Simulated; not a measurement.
# S8Pd2P2Na2, a composed functional: a self-consistent calculation at fixed positions

Program: an electronic-structure code (development build), plane waves with its own PAW datasets. The cell is a slab in vacuum. It was generated, and needn't be a real material.

## Input

Lengths are in Å, energies in eV and positions fractional. Keys for the starting density, mixing and convergence are left out.

```yaml
crystal:
  lattice:
    - [7.16329, 0.0, 0.0]
    - [0.022514, -7.180153, 0.0]
    - [0.0, 0.0, 22.10902251]
  atoms:
    - { symbol: S, position: [0.036373, 0.442275, 0.45776685] }
    - { symbol: S, position: [0.533571, 0.652588, 0.45131849] }
    - { symbol: S, position: [0.3264, 0.170212, 0.45511256] }
    - { symbol: S, position: [0.87196, 0.994976, 0.46233562] }
    - { symbol: S, position: [0.556631, 0.662066, 0.61371611] }
    - { symbol: S, position: [0.036828, 0.470041, 0.59608641] }
    - { symbol: S, position: [0.855916, 0.970497, 0.61172885] }
    - { symbol: S, position: [0.359755, 0.178316, 0.61554157] }
    - { symbol: Pd, position: [0.214059, 0.295652, 0.52753502] }
    - { symbol: Pd, position: [0.711527, 0.803532, 0.51862844] }
    - { symbol: P, position: [0.214954, 0.3009, 0.39384377] }
    - { symbol: P, position: [0.701068, 0.806627, 0.39560788] }
    - { symbol: Na, position: [0.697525, 0.303066, 0.39241648] }
    - { symbol: Na, position: [0.189188, 0.821118, 0.38445843] }
kpoints:
  mp_grid: { grid: [3, 3, 1], shift: [0.5, 0.5, 0.0] }
magnetization:
  spin_polarized: false
scf:
  occupations: { method: gaussian, width: 0.0176 }
  lower_state_search: "off"
hamiltonian:
  pseudopotentials: { kind: paw }
  xc: { exchange: rpw86, correlation: pbe }
efield:
  axis: 3
  dipole_correction: true
basis:
  ecutwfc: 420
```

## Result

- Free energy: -25888.6988 eV per cell, -1849.1928 eV per atom (its zero depends on the PAW datasets)
- Energy extrapolated to zero smearing: -25888.6970 eV per cell
- Valence electrons: 112
- k-points at the start of the run: 5
- Spin: not polarised

Electrons near each atom are the smooth valence density's integral over a sphere (radii in Å: S 1.32, Pd 1.40, P 1.39, Na 1.40). The spheres may overlap, only waves up to 11 Å⁻¹ are summed, and the values aren't ionic charges.

| Atom | Electrons |
|---|---|
| S 1 | 5.42 |
| S 2 | 5.53 |
| S 3 | 6.14 |
| S 4 | 5.36 |
| S 5 | 4.79 |
| S 6 | 4.95 |
| S 7 | 4.79 |
| S 8 | 4.90 |
| Pd 9 | 17.82 |
| Pd 10 | 17.43 |
| P 11 | 5.11 |
| P 12 | 4.55 |
| Na 13 | 8.15 |
| Na 14 | 8.11 |

Long-wave Fourier components of the smooth valence density, as the integral over the cell of the density times exp(-iG·r), in electrons:

| h k l | d, Å | Re | Im |
|---|---|---|---|
| 0 0 1 | 22.109 | -97.6 | -3.51 |
| 0 0 2 | 11.055 | 62.1 | 5.66 |
| 0 0 3 | 7.370 | -22.8 | -5.19 |
| 0 1 0 | 7.180 | 1.18 | -2.86 |
| 1 0 0 | 7.163 | 1.09 | -0.17 |
| 0 1 1 | 6.829 | -0.14 | 2.14 |
| 0 1 -1 | 6.829 | -1.36 | 3.31 |
| 1 0 1 | 6.814 | -1.55 | -0.47 |
| 1 0 -1 | 6.814 | -1.15 | 0.30 |
| 0 1 2 | 6.021 | -0.95 | -1.14 |
| 0 1 -2 | 6.021 | 0.73 | -3.31 |
| 1 0 2 | 6.011 | 1.53 | 0.71 |
| 1 0 -2 | 6.011 | 2.13 | 0.69 |
| 0 0 4 | 5.527 | -3.66 | 1.47 |

This state isn't known to be the ground state.
